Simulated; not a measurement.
# Cl8NbCa6, PBE: a self-consistent calculation at fixed positions

Program: an electronic-structure code (development build), plane waves with its own PAW datasets. The cell is a known structure type with other elements put in, at an estimated volume. It was generated, and needn't be a real material.

## Input

Lengths are in Å, energies in eV and positions fractional. Keys for the starting density, mixing and convergence are left out.

```yaml
crystal:
  lattice:
    - [0.0, 5.63946011, 5.63946011]
    - [5.63946011, 0.0, 5.63946011]
    - [5.63946011, 5.63946011, 0.0]
  atoms:
    - { symbol: Cl, position: [0.25, 0.25, 0.25] }
    - { symbol: Cl, position: [0.75, 0.75, 0.75] }
    - { symbol: Nb, position: [0.0, 0.0, 0.0], spin: 1.0 }
    - { symbol: Ca, position: [0.5, 0.0, 0.0] }
    - { symbol: Ca, position: [0.5, 0.0, 0.5] }
    - { symbol: Ca, position: [0.0, 0.5, 0.5] }
    - { symbol: Ca, position: [0.0, 0.5, 0.0] }
    - { symbol: Ca, position: [0.5, 0.5, 0.0] }
    - { symbol: Ca, position: [0.0, 0.0, 0.5] }
    - { symbol: Cl, position: [0.755, 0.245, 0.245] }
    - { symbol: Cl, position: [0.245, 0.755, 0.245] }
    - { symbol: Cl, position: [0.245, 0.755, 0.755] }
    - { symbol: Cl, position: [0.755, 0.245, 0.755] }
    - { symbol: Cl, position: [0.245, 0.245, 0.755] }
    - { symbol: Cl, position: [0.755, 0.755, 0.245] }
kpoints:
  mp_grid: { grid: [3, 3, 3], shift: [0.0, 0.0, 0.0] }
magnetization:
  spin_polarized: true
scf:
  occupations: { method: fermi_dirac }
hamiltonian:
  pseudopotentials: { kind: paw }
  xc: pbe
total_charge: -1
basis:
  ecutwfc: 420
```

## Result

- Free energy: -24100.2875 eV per cell, -1606.6858 eV per atom (its zero depends on the PAW datasets)
- Energy extrapolated to zero smearing: -24100.1452 eV per cell
- Valence electrons: 130
- k-points at the start of the run: 4
- Spin: collinear, with every site's spin moment under 0.01 μB

Electrons near each atom are the smooth valence density's integral over a sphere (radii in Å: Cl 1.28, Nb 1.40, Ca 1.40). The spheres may overlap, only waves up to 11 Å⁻¹ are summed, and the values aren't ionic charges.

| Atom | Electrons |
|---|---|
| Cl 1 | 6.32 |
| Cl 2 | 6.32 |
| Nb 3 | 11.25 |
| Ca 4 | 8.57 |
| Ca 5 | 8.57 |
| Ca 6 | 8.57 |
| Ca 7 | 8.57 |
| Ca 8 | 8.57 |
| Ca 9 | 8.57 |
| Cl 10 | 6.29 |
| Cl 11 | 6.29 |
| Cl 12 | 6.29 |
| Cl 13 | 6.29 |
| Cl 14 | 6.29 |
| Cl 15 | 6.29 |

Long-wave Fourier components of the smooth valence density, as its integral over the cell times exp(-iG·r), in electrons:

| h k l | d, Å | Re | Im |
|---|---|---|---|
| 0 0 1 | 6.512 | 12.3 | 0.00 |
| 0 1 0 | 6.512 | 12.3 | 0.00 |
| 1 0 0 | 6.512 | 12.3 | 0.00 |
| 1 1 1 | 6.512 | 12.3 | 0.00 |
| 0 1 1 | 5.639 | -5.45 | 0.00 |
| 1 0 1 | 5.639 | -5.45 | 0.00 |
| 1 1 0 | 5.639 | -5.45 | 0.00 |
| 0 1 -1 | 3.988 | -4.90 | 0.00 |
| 1 0 -1 | 3.988 | -4.90 | 0.00 |
| 1 1 2 | 3.988 | -4.90 | 0.00 |
| 1 2 1 | 3.988 | -4.90 | 0.00 |
| 1 -1 0 | 3.988 | -4.90 | 0.00 |
| 2 1 1 | 3.988 | -4.90 | 0.00 |
| 0 1 2 | 3.401 | 7.45 | 0.00 |

This state isn't known to be the ground state.
